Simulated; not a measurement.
# Tl2Al2F8, a composed functional: a self-consistent calculation at fixed positions

Program: an electronic-structure code (development build), plane waves with its own PAW datasets. The cell is strained, with displaced atoms. It was generated, and needn't be a real material.

## Input

Lengths are in Å, energies in eV and positions fractional. Keys for the starting density, mixing and convergence are left out.

```yaml
crystal:
  lattice:
    - [-0.000823, 5.055274, 0.000422]
    - [5.055901, -0.000823, 0.00078]
    - [2.526568, 2.5267, -6.294796]
  atoms:
    - { symbol: Tl, position: [0.743479, 0.249298, 0.513932] }
    - { symbol: Tl, position: [0.245999, 0.725912, 0.504361] }
    - { symbol: Al, position: [0.024516, 0.00738, 0.974933] }
    - { symbol: Al, position: [0.514221, 0.48838, 0.997498] }
    - { symbol: F, position: [0.238236, 0.267673, 0.016149] }
    - { symbol: F, position: [0.269188, 0.768984, 0.990584] }
    - { symbol: F, position: [0.776178, 0.758999, 0.977853] }
    - { symbol: F, position: [0.735256, 0.209609, 0.996066] }
    - { symbol: F, position: [0.131501, 0.151056, 0.722696] }
    - { symbol: F, position: [0.353964, 0.380503, 0.257416] }
    - { symbol: F, position: [0.853287, 0.845736, 0.263144] }
    - { symbol: F, position: [0.648087, 0.628052, 0.712333] }
kpoints:
  mp_grid: { grid: [4, 4, 3], shift: [0.0, 0.0, 0.5] }
magnetization:
  spin_polarized: false
scf:
  occupations: { method: fermi_dirac }
  lower_state_search: "off"
hamiltonian:
  pseudopotentials: { kind: paw }
  xc: { exchange: slater, correlation: pbe }
basis:
  ecutwfc: 420
```

## Result

- Free energy: -29388.3753 eV per cell, -2449.0313 eV per atom (its zero depends on the PAW datasets)
- Energy extrapolated to zero smearing: -29388.3753 eV per cell
- Valence electrons: 88
- k-points at the start of the run: 26
- Spin: not polarised

Electrons near each atom are the smooth valence density's integral over a sphere (radii in Å: Tl 1.40, Al 1.40, F 0.96). The spheres may overlap, only waves up to 11 Å⁻¹ are summed, and the values aren't ionic charges.

| Atom | Electrons |
|---|---|
| Tl 1 | 11.07 |
| Tl 2 | 11.07 |
| Al 3 | 5.94 |
| Al 4 | 5.43 |
| F 5 | 6.79 |
| F 6 | 6.78 |
| F 7 | 6.79 |
| F 8 | 6.79 |
| F 9 | 6.77 |
| F 10 | 6.75 |
| F 11 | 6.68 |
| F 12 | 6.69 |

Long-wave Fourier components of the smooth valence density, as its integral over the cell times exp(-iG·r), in electrons:

| h k l | d, Å | Re | Im |
|---|---|---|---|
| 0 0 1 | 6.295 | 5.00 | 2.06 |
| 0 1 0 | 4.692 | -1.13 | 0.30 |
| 1 0 0 | 4.691 | 0.49 | 0.34 |
| 0 1 1 | 4.691 | 4.12 | 0.41 |
| 1 0 1 | 4.691 | -1.89 | 0.05 |
| 1 -1 0 | 3.575 | 8.88 | 2.59 |
| 1 1 1 | 3.574 | 8.55 | 3.45 |
| 0 1 -1 | 3.230 | 2.87 | -0.88 |
| 1 0 -1 | 3.229 | 2.16 | -1.23 |
| 1 0 2 | 3.229 | -1.65 | 0.43 |
| 0 1 2 | 3.229 | -2.01 | 1.36 |
| 0 0 2 | 3.148 | 15.9 | -3.13 |
| 1 -1 1 | 3.109 | 12.9 | -0.66 |
| 1 -1 -1 | 3.109 | 11.2 | 1.83 |

This state isn't known to be the ground state.
